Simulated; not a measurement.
# Ba3In2As4, r2SCAN with spin-orbit coupling: a self-consistent calculation at fixed positions

Program: an electronic-structure code (development build), plane waves with its own PAW datasets. The cell is a known structure type with other elements put in, then strained and with its atoms displaced. It was generated, and needn't be a real material.

## Input

Lengths are in Å, energies in eV and positions fractional. Keys for the starting density, mixing and convergence are left out.

```yaml
crystal:
  lattice:
    - [0.038663, 4.752835, -0.003826]
    - [8.746757, -2.305585, -0.236242]
    - [3.045583, 0.028666, -7.220587]
  atoms:
    - { symbol: Ba, position: [0.15789, 0.302553, 0.386758] }
    - { symbol: Ba, position: [0.873011, 0.741137, 0.603116] }
    - { symbol: Ba, position: [0.961276, 0.977472, 0.014424] }
    - { symbol: In, position: [0.303025, 0.634484, 0.986916] }
    - { symbol: In, position: [0.651104, 0.355595, 0.01535] }
    - { symbol: As, position: [0.21339, 0.403095, 0.802239] }
    - { symbol: As, position: [0.749327, 0.578196, 0.237738] }
    - { symbol: As, position: [0.493829, 0.998675, 0.664822] }
    - { symbol: As, position: [0.501333, 0.017108, 0.284736] }
kpoints:
  mp_grid: { grid: [4, 3, 3], shift: [0.5, 0.5, 0.5] }
magnetization:
  noncollinear: true
  spin_orbit: true
scf:
  occupations: { method: fermi_dirac }
hamiltonian:
  pseudopotentials: { kind: paw_fr }
  xc: r2scan
basis:
  ecutwfc: 500
```

## Result

- Free energy: -48511.1940 eV per cell, -5390.1327 eV per atom (its zero depends on the PAW datasets)
- Energy extrapolated to zero smearing: -48511.1185 eV per cell
- Valence electrons: 116
- k-points at the start of the run: 18
- Spin: spinor wavefunctions, with every site's spin moment under 0.01 μB

Electrons near each atom are the smooth valence density's integral over a sphere (radii in Å: Ba 1.40, In 1.40, As 1.40). The spheres may overlap, only waves up to 11 Å⁻¹ are summed, and the values aren't ionic charges.

| Atom | Electrons |
|---|---|
| Ba 1 | 7.36 |
| Ba 2 | 7.33 |
| Ba 3 | 7.36 |
| In 4 | 11.41 |
| In 5 | 11.42 |
| As 6 | 13.96 |
| As 7 | 13.99 |
| As 8 | 13.88 |
| As 9 | 13.94 |

Long-wave Fourier components of the smooth valence density, as its integral over the cell times exp(-iG·r), in electrons:

| h k l | d, Å | Re | Im |
|---|---|---|---|
| 0 1 0 | 7.984 | -5.87 | -1.68 |
| 0 0 1 | 7.135 | 14.1 | -3.62 |
| 0 1 1 | 6.931 | -17.9 | -1.06 |
| 1 0 0 | 4.573 | -18.1 | -0.66 |
| 1 -1 0 | 4.537 | -8.56 | -0.96 |
| 0 1 -1 | 4.479 | -21.1 | -2.09 |
| 0 2 1 | 4.329 | -16.6 | -2.21 |
| 1 0 1 | 4.077 | 21.0 | 1.89 |
| 1 -1 -1 | 4.048 | 21.5 | 3.64 |
| 0 2 0 | 3.992 | 26.6 | 2.71 |
| 0 1 2 | 3.916 | 7.42 | -9.93 |
| 1 0 -1 | 3.657 | -18.1 | -6.21 |
| 1 -1 1 | 3.641 | -14.5 | 2.04 |
| 1 1 1 | 3.621 | 13.9 | 3.63 |

This state isn't known to be the ground state.
